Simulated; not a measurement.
# Ni4H4Sn4Ce4, PBE: a self-consistent calculation at fixed positions

Program: an electronic-structure code (development build), plane waves with its own PAW datasets. The cell is strained, with displaced atoms. It was generated, and needn't be a real material.

## Input

Lengths are in Å, energies in eV and positions fractional. Keys for the starting density, mixing and convergence are left out.

```yaml
crystal:
  lattice:
    - [7.191792, 0.105448, -0.062309]
    - [0.123047, 8.115269, -0.037576]
    - [-0.03786, -0.019566, 4.353778]
  atoms:
    - { symbol: Ni, position: [0.803682, 0.911095, 0.221933] }
    - { symbol: Ni, position: [0.220863, 0.104649, 0.723027] }
    - { symbol: Ni, position: [0.717308, 0.390779, 0.754826] }
    - { symbol: Ni, position: [0.292888, 0.591484, 0.227177] }
    - { symbol: H, position: [0.428643, 0.067811, 0.758023] }
    - { symbol: H, position: [0.565628, 0.92702, 0.271613] }
    - { symbol: H, position: [0.059219, 0.575385, 0.264129] }
    - { symbol: H, position: [0.921505, 0.420341, 0.812245] }
    - { symbol: Sn, position: [0.669253, 0.570405, 0.268973] }
    - { symbol: Sn, position: [0.327527, 0.427294, 0.756353] }
    - { symbol: Sn, position: [0.830318, 0.071093, 0.761885] }
    - { symbol: Sn, position: [0.173671, 0.92918, 0.279351] }
    - { symbol: Ce, position: [0.007282, 0.323894, 0.222859] }
    - { symbol: Ce, position: [0.980266, 0.6826, 0.723889] }
    - { symbol: Ce, position: [0.478473, 0.799393, 0.714863] }
    - { symbol: Ce, position: [0.507642, 0.181238, 0.206975] }
kpoints:
  mp_grid: { grid: [3, 3, 4], shift: [0.5, 0.0, 0.5] }
magnetization:
  spin_polarized: false
scf:
  occupations: { method: fermi_dirac }
  lower_state_search: "off"
hamiltonian:
  pseudopotentials: { kind: paw }
  xc: pbe
basis:
  ecutwfc: 420
```

## Result

- Free energy: -73829.2103 eV per cell, -4614.3256 eV per atom (its zero depends on the PAW datasets)
- Energy extrapolated to zero smearing: -73828.8207 eV per cell
- Valence electrons: 180
- k-points at the start of the run: 18
- Spin: not polarised

Electrons near each atom are the smooth valence density's integral over a sphere (radii in Å: Ni 1.38, H 0.66, Sn 1.40, Ce 1.40). The spheres may overlap, only waves up to 11 Å⁻¹ are summed, and the values aren't ionic charges.

| Atom | Electrons |
|---|---|
| Ni 1 | 17.79 |
| Ni 2 | 17.91 |
| Ni 3 | 17.91 |
| Ni 4 | 17.82 |
| H 5 | 0.75 |
| H 6 | 0.70 |
| H 7 | 0.71 |
| H 8 | 0.78 |
| Sn 9 | 12.49 |
| Sn 10 | 12.49 |
| Sn 11 | 12.47 |
| Sn 12 | 12.47 |
| Ce 13 | 9.48 |
| Ce 14 | 9.43 |
| Ce 15 | 9.42 |
| Ce 16 | 9.42 |

Long-wave Fourier components of the smooth valence density, as its integral over the cell times exp(-iG·r), in electrons:

| h k l | d, Å | Re | Im |
|---|---|---|---|
| 0 1 0 | 8.112 | -0.87 | -2.49 |
| 1 0 0 | 7.189 | 0.63 | -0.71 |
| 1 1 0 | 5.461 | 17.3 | 0.96 |
| 1 -1 0 | 5.303 | 15.6 | 0.14 |
| 0 0 1 | 4.353 | 1.42 | 0.38 |
| 0 2 0 | 4.056 | 28.6 | -0.68 |
| 0 1 -1 | 3.850 | -32.0 | -2.93 |
| 0 1 1 | 3.822 | 27.6 | -3.32 |
| 1 0 -1 | 3.752 | 0.02 | 5.44 |
| 1 0 1 | 3.696 | -0.67 | 3.36 |
| 2 0 0 | 3.594 | -46.8 | 7.83 |
| 1 2 0 | 3.578 | -25.6 | 3.34 |
| 1 -2 0 | 3.489 | 29.0 | -3.99 |
| 1 1 -1 | 3.436 | -17.2 | 11.2 |

This state isn't known to be the ground state.
